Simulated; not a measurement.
# Mn2O4H2, PBE with spin-orbit coupling: a self-consistent calculation at fixed positions

Program: an electronic-structure code (development build), plane waves with its own PAW datasets. The cell is a known structure type with other elements put in, at an estimated volume. It was generated, and needn't be a real material.

## Input

Lengths are in Å, energies in eV and positions fractional. Keys for the starting density, mixing and convergence are left out.

```yaml
crystal:
  lattice:
    - [4.924896, 0.0, 0.0]
    - [0.0, 4.351102, 0.0]
    - [0.0, 0.0, 2.995691]
  atoms:
    - { symbol: Mn, position: [0.0, 0.262, 0.0], spin: 4.5, spin_axis: [0.98679, 0.16158, 0.01169] }
    - { symbol: Mn, position: [0.5, 0.738, 0.5], spin: 4.5, spin_axis: [0.98679, 0.16158, 0.01169] }
    - { symbol: O, position: [0.345, 0.509, 0.0] }
    - { symbol: O, position: [0.845, 0.491, 0.5] }
    - { symbol: O, position: [0.636, 0.015, 0.0] }
    - { symbol: O, position: [0.136, 0.985, 0.5] }
    - { symbol: H, position: [0.473, 0.215, 0.0] }
    - { symbol: H, position: [0.973, 0.785, 0.5] }
kpoints:
  mp_grid: { grid: [4, 4, 6], shift: [0.0, 0.5, 0.0] }
magnetization:
  noncollinear: true
  spin_orbit: true
scf:
  occupations: { method: cold, width: 0.0826 }
hamiltonian:
  pseudopotentials: { kind: paw_fr }
  xc: pbe
basis:
  ecutwfc: 420
```

## Result

- Free energy: -10100.0606 eV per cell, -1262.5076 eV per atom (its zero depends on the PAW datasets)
- Energy extrapolated to zero smearing: -10100.0593 eV per cell
- Valence electrons: 56
- k-points at the start of the run: 96
- Spin: spinor wavefunctions
- Total spin moment of the cell: about (6.2, 0.6, 0.0) μB

Electrons near each atom are the smooth valence density's integral over a sphere (radii in Å: Mn 1.40, O 0.95, H 0.66). The spheres may overlap, only waves up to 11 Å⁻¹ are summed, and the values aren't ionic charges. The spin moments are the program's own, under a smooth weight round each atom that overlaps its neighbours', so an atom can show some of a neighbour's spin and they needn't add up to the total.

| Atom | Electrons | Spin moment (x, y, z), μB |
|---|---|---|
| Mn 1 | 14.96 | 2.59, 2.15, -0.01 |
| Mn 2 | 14.96 | 2.96, -1.60, -0.01 |
| O 3 | 5.74 | 0.43, -0.06, 0.00 |
| O 4 | 5.74 | 0.41, 0.15, 0.00 |
| O 5 | 5.76 | 0.32, -0.05, 0.00 |
| O 6 | 5.76 | 0.30, 0.12, 0.00 |
| H 7 | 0.73 | 0.10, 0.01, 0.00 |
| H 8 | 0.73 | 0.10, 0.01, 0.00 |

Long-wave Fourier components of the smooth valence density, as its integral over the cell times exp(-iG·r), in electrons:

| h k l | d, Å | Re | Im |
|---|---|---|---|
| 0 1 0 | 4.351 | -1.58 | 0.00 |
| 1 1 0 | 3.261 | 0.96 | -20.1 |
| 1 -1 0 | 3.261 | -0.96 | 20.1 |
| 1 0 1 | 2.559 | 7.96 | -0.75 |
| 1 0 -1 | 2.559 | 7.96 | -0.75 |
| 0 1 1 | 2.467 | 0.00 | -19.1 |
| 0 1 -1 | 2.467 | 0.00 | -19.1 |
| 2 0 0 | 2.462 | 14.9 | -0.23 |
| 1 1 1 | 2.206 | -2.03 | 10.8 |
| 1 1 -1 | 2.206 | -2.03 | 10.8 |
| 1 -1 1 | 2.206 | -2.03 | 10.8 |
| 1 -1 -1 | 2.206 | -2.03 | 10.8 |
| 0 2 0 | 2.176 | -3.41 | 0.00 |
| 2 1 0 | 2.143 | 0.45 | -12.6 |

This state isn't known to be the ground state.
